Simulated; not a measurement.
# Zn8Se16P4, r2SCAN: a self-consistent calculation at fixed positions

Program: an electronic-structure code (development build), plane waves with its own PAW datasets. The cell is disordered. It was generated, and needn't be a real material.

## Input

Lengths are in Å, energies in eV and positions fractional. Keys for the starting density, mixing and convergence are left out.

```yaml
crystal:
  lattice:
    - [8.912981, 0.498242, 0.388773]
    - [1.113001, 8.434816, -0.028442]
    - [-0.72584, -0.500136, 8.813405]
  atoms:
    - { symbol: Zn, position: [0.729278, 0.436178, 0.58117] }
    - { symbol: Zn, position: [0.256117, 0.973058, 0.886579] }
    - { symbol: Zn, position: [0.236214, 0.453003, 0.160427] }
    - { symbol: Zn, position: [0.909779, 0.404225, 0.305052] }
    - { symbol: Zn, position: [0.499263, 0.74084, 0.562787] }
    - { symbol: Zn, position: [0.678284, 0.866373, 0.105153] }
    - { symbol: Zn, position: [0.021494, 0.393334, 0.749937] }
    - { symbol: Zn, position: [0.69079, 0.359357, 0.010406] }
    - { symbol: Se, position: [0.468553, 0.363325, 0.399475] }
    - { symbol: Se, position: [0.197339, 0.227105, 0.409229] }
    - { symbol: Se, position: [0.216374, 0.545244, 0.573007] }
    - { symbol: Se, position: [0.613762, 0.600182, 0.270256] }
    - { symbol: Se, position: [0.411102, 0.382376, 0.813048] }
    - { symbol: Se, position: [0.907456, 0.580549, 0.030098] }
    - { symbol: Se, position: [0.339491, 0.787648, 0.151268] }
    - { symbol: Se, position: [0.022009, 0.70306, 0.334476] }
    - { symbol: Se, position: [0.784204, 0.778093, 0.729034] }
    - { symbol: Se, position: [0.458508, 0.166251, 0.059128] }
    - { symbol: Se, position: [0.767713, 0.131825, 0.747134] }
    - { symbol: Se, position: [0.038501, 0.233264, 0.030526] }
    - { symbol: Se, position: [0.174943, 0.65608, 0.894982] }
    - { symbol: Se, position: [0.40602, 0.083054, 0.640378] }
    - { symbol: Se, position: [0.541825, 0.666659, 0.8808] }
    - { symbol: Se, position: [0.736907, 0.14625, 0.287108] }
    - { symbol: P, position: [0.068742, 0.994262, 0.238005] }
    - { symbol: P, position: [0.183455, 0.879635, 0.545926] }
    - { symbol: P, position: [0.946378, 0.93277, 0.95721] }
    - { symbol: P, position: [0.474848, 0.013815, 0.333599] }
kpoints:
  mp_grid: { grid: [2, 2, 2], shift: [0.0, 0.5, 0.5] }
magnetization:
  spin_polarized: false
scf:
  occupations: { method: fermi_dirac }
  lower_state_search: "off"
hamiltonian:
  pseudopotentials: { kind: paw }
  xc: r2scan
basis:
  ecutwfc: 500
```

## Result

- Free energy: -117278.9783 eV per cell, -4188.5349 eV per atom (its zero depends on the PAW datasets)
- Energy extrapolated to zero smearing: -117278.7092 eV per cell
- Valence electrons: 372
- k-points at the start of the run: 4
- Spin: not polarised

Electrons near each atom are the smooth valence density's integral over a sphere (radii in Å: Zn 1.40, Se 1.40, P 1.39). The spheres may overlap, only waves up to 11 Å⁻¹ are summed, and the values aren't ionic charges.

| Atom | Electrons |
|---|---|
| Zn 1 | 10.77 |
| Zn 2 | 10.76 |
| Zn 3 | 10.75 |
| Zn 4 | 10.85 |
| Zn 5 | 10.79 |
| Zn 6 | 10.82 |
| Zn 7 | 10.74 |
| Zn 8 | 10.75 |
| Se 9 | 14.73 |
| Se 10 | 14.77 |
| Se 11 | 14.70 |
| Se 12 | 14.78 |
| Se 13 | 14.71 |
| Se 14 | 14.82 |
| Se 15 | 14.77 |
| Se 16 | 14.74 |
| Se 17 | 14.70 |
| Se 18 | 14.79 |
| Se 19 | 14.68 |
| Se 20 | 14.84 |
| Se 21 | 14.75 |
| Se 22 | 14.73 |
| Se 23 | 14.74 |
| Se 24 | 14.76 |
| P 25 | 3.95 |
| P 26 | 3.90 |
| P 27 | 3.96 |
| P 28 | 3.95 |

Long-wave Fourier components of the smooth valence density, as its integral over the cell times exp(-iG·r), in electrons:

| h k l | d, Å | Re | Im |
|---|---|---|---|
| 0 0 1 | 8.832 | 26.9 | -6.42 |
| 1 0 0 | 8.776 | -23.0 | -8.42 |
| 0 1 0 | 8.343 | -43.8 | -8.93 |
| 1 1 0 | 6.690 | -15.0 | 3.13 |
| 1 0 -1 | 6.318 | 6.12 | 14.3 |
| 0 1 -1 | 6.267 | 14.2 | 6.38 |
| 1 0 1 | 6.136 | 12.9 | -0.95 |
| 0 1 1 | 5.881 | -1.76 | 16.5 |
| 1 -1 0 | 5.559 | -15.0 | 0.83 |
| 1 1 -1 | 5.531 | 7.84 | -7.12 |
| 1 1 1 | 5.155 | -4.90 | -12.9 |
| 1 -1 1 | 4.756 | -17.3 | 8.16 |
| 1 -1 -1 | 4.655 | -2.85 | -2.43 |
| 0 0 2 | 4.416 | -12.2 | 4.87 |

This state isn't known to be the ground state.
